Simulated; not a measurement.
# F6CdTi, PBE with spin-orbit coupling: a self-consistent calculation at fixed positions

Program: an electronic-structure code (development build), plane waves with its own PAW datasets. The cell is a known structure type with other elements put in, at an estimated volume. It was generated, and needn't be a real material.

## Input

Lengths are in Å, energies in eV and positions fractional. Keys for the starting density, mixing and convergence are left out.

```yaml
crystal:
  lattice:
    - [5.097657, 0.0, 0.0]
    - [-2.548828, 4.414701, 0.0]
    - [-2.548828, 1.471567, 4.813342]
  atoms:
    - { symbol: F, position: [0.25, 0.083, 0.751] }
    - { symbol: F, position: [0.917, 0.416, 0.751] }
    - { symbol: F, position: [0.584, 0.75, 0.751] }
    - { symbol: F, position: [0.75, 0.917, 0.249] }
    - { symbol: F, position: [0.083, 0.584, 0.249] }
    - { symbol: F, position: [0.416, 0.25, 0.249] }
    - { symbol: Cd, position: [0.5, 0.5, 0.5] }
    - { symbol: Ti, position: [0.0, 0.0, 0.0], spin: 1, spin_axis: [-0.45177, 0.26083, 0.85315] }
kpoints:
  mp_grid: { grid: [4, 4, 4], shift: [0.0, 0.0, 0.5] }
magnetization:
  noncollinear: true
  spin_orbit: true
scf:
  occupations: { method: fermi_dirac, width: 0.1121 }
hamiltonian:
  pseudopotentials: { kind: paw_fr }
  xc: pbe
basis:
  ecutwfc: 420
```

## Result

- Free energy: -15611.6006 eV per cell, -1951.4501 eV per atom (its zero depends on the PAW datasets)
- Energy extrapolated to zero smearing: -15611.6005 eV per cell
- Valence electrons: 74
- k-points at the start of the run: 32
- Spin: spinor wavefunctions, with every site's spin moment under 0.01 μB

Electrons near each atom are the smooth valence density's integral over a sphere (radii in Å: F 0.96, Cd 1.40, Ti 1.40). The spheres may overlap, only waves up to 11 Å⁻¹ are summed, and the values aren't ionic charges.

| Atom | Electrons |
|---|---|
| F 1 | 6.68 |
| F 2 | 6.68 |
| F 3 | 6.68 |
| F 4 | 6.68 |
| F 5 | 6.68 |
| F 6 | 6.68 |
| Cd 7 | 19.06 |
| Ti 8 | 10.72 |

Long-wave Fourier components of the smooth valence density, as its integral over the cell times exp(-iG·r), in electrons:

| h k l | d, Å | Re | Im |
|---|---|---|---|
| 0 0 1 | 4.813 | -7.24 | 0.00 |
| 0 1 0 | 4.222 | -7.26 | 0.00 |
| 1 0 0 | 4.222 | -7.26 | 0.00 |
| 1 -1 -1 | 4.222 | -7.26 | 0.00 |
| 0 1 1 | 3.766 | 23.3 | 0.00 |
| 1 0 -1 | 3.766 | 23.3 | 0.00 |
| 1 -1 0 | 3.766 | 23.3 | 0.00 |
| 1 0 1 | 2.795 | 19.4 | 0.00 |
| 0 1 -1 | 2.795 | 19.4 | 0.00 |
| 1 -1 -2 | 2.795 | 19.4 | 0.00 |
| 1 1 0 | 2.549 | 3.34 | 0.00 |
| 1 -2 -1 | 2.549 | 3.34 | 0.00 |
| 2 -1 -1 | 2.549 | 3.34 | 0.00 |
| 0 1 2 | 2.417 | -5.64 | 0.00 |

This state isn't known to be the ground state.
